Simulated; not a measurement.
# Zr2Fe2Br12, PBE +U: a self-consistent calculation at fixed positions

Program: an electronic-structure code (development build), plane waves with its own PAW datasets. The cell is a known structure type with other elements put in, then strained and with its atoms displaced. It was generated, and needn't be a real material.

## Input

Lengths are in Å, energies in eV and positions fractional. Keys for the starting density, mixing and convergence are left out.

```yaml
crystal:
  lattice:
    - [3.179676, 5.763229, 0.008834]
    - [-3.276387, 5.819066, 0.051783]
    - [-0.080566, 0.06565, 12.483458]
  atoms:
    - { symbol: Zr, position: [0.646662, 0.658389, 0.745103] }
    - { symbol: Zr, position: [0.326379, 0.330859, 0.247126] }
    - { symbol: Fe, position: [0.988475, 0.011632, 0.744296], spin: 4.0 }
    - { symbol: Fe, position: [0.997724, 0.993749, 0.247365], spin: -4.0 }
    - { symbol: Br, position: [0.323608, 0.969185, 0.637736] }
    - { symbol: Br, position: [0.700031, 0.320479, 0.624173] }
    - { symbol: Br, position: [0.977792, 0.688566, 0.639804] }
    - { symbol: Br, position: [0.678925, 0.980635, 0.858854] }
    - { symbol: Br, position: [0.991161, 0.325602, 0.875854] }
    - { symbol: Br, position: [0.339082, 0.692545, 0.862812] }
    - { symbol: Br, position: [0.654874, 0.020827, 0.358491] }
    - { symbol: Br, position: [0.310118, 0.661579, 0.372571] }
    - { symbol: Br, position: [0.029057, 0.317227, 0.370694] }
    - { symbol: Br, position: [0.30596, 0.028189, 0.126297] }
    - { symbol: Br, position: [0.017045, 0.668891, 0.135528] }
    - { symbol: Br, position: [0.654099, 0.353223, 0.137226] }
kpoints:
  mp_grid: { grid: [3, 3, 2], shift: [0.5, 0.5, 0.5] }
magnetization:
  spin_polarized: true
scf:
  occupations: { method: fermi_dirac }
hamiltonian:
  pseudopotentials: { kind: paw }
  xc: pbe
  hubbard:
    sites: [{ species: Fe, l: d, u_eff: 5.22 }]
    projectors: all-electron-ortho-atomic
basis:
  ecutwfc: 420
```

## Result

- Free energy: -50740.0406 eV per cell, -3171.2525 eV per atom (its zero depends on the PAW datasets)
- Energy extrapolated to zero smearing: -50740.0406 eV per cell
- Valence electrons: 140
- k-points at the start of the run: 9
- Spin: collinear
- Total spin moment of the cell: about 0.0 μB

Electrons near each atom are the smooth valence density's integral over a sphere (radii in Å: Zr 1.40, Fe 1.40, Br 1.40). The spheres may overlap, only waves up to 11 Å⁻¹ are summed, and the values aren't ionic charges. The spin moments are the program's own, from other spheres that don't overlap.

| Atom | Electrons | Spin moment, μB |
|---|---|---|
| Zr 1 | 10.10 | 0.01 |
| Zr 2 | 10.10 | -0.01 |
| Fe 3 | 15.19 | 3.52 |
| Fe 4 | 15.00 | -3.60 |
| Br 5 | 6.25 | 0.03 |
| Br 6 | 6.18 | 0.02 |
| Br 7 | 6.15 | 0.03 |
| Br 8 | 6.14 | 0.04 |
| Br 9 | 6.10 | 0.03 |
| Br 10 | 6.21 | 0.02 |
| Br 11 | 6.20 | -0.02 |
| Br 12 | 6.13 | -0.03 |
| Br 13 | 6.15 | -0.02 |
| Br 14 | 6.14 | -0.02 |
| Br 15 | 6.19 | -0.02 |
| Br 16 | 6.14 | -0.03 |

Long-wave Fourier components of the smooth valence density, as its integral over the cell times exp(-iG·r), in electrons:

| h k l | d, Å | Re | Im |
|---|---|---|---|
| 0 0 1 | 12.482 | -0.47 | 0.17 |
| 0 0 2 | 6.241 | -55.5 | -2.39 |
| 1 1 0 | 5.790 | 21.7 | -1.51 |
| 0 1 0 | 5.679 | 20.2 | -0.34 |
| 1 0 0 | 5.598 | 20.5 | -0.67 |
| 1 1 1 | 5.274 | 18.4 | 1.57 |
| 1 1 -1 | 5.232 | -20.8 | -3.27 |
| 0 1 1 | 5.202 | -17.3 | 1.13 |
| 0 1 -1 | 5.138 | 16.7 | -1.61 |
| 1 0 -1 | 5.120 | 17.8 | 0.10 |
| 1 0 1 | 5.096 | -18.6 | -1.49 |
| 1 1 2 | 4.267 | -19.5 | -4.19 |
| 0 1 2 | 4.235 | -18.3 | -1.16 |
| 1 1 -2 | 4.223 | -17.7 | 0.90 |

This state isn't known to be the ground state.
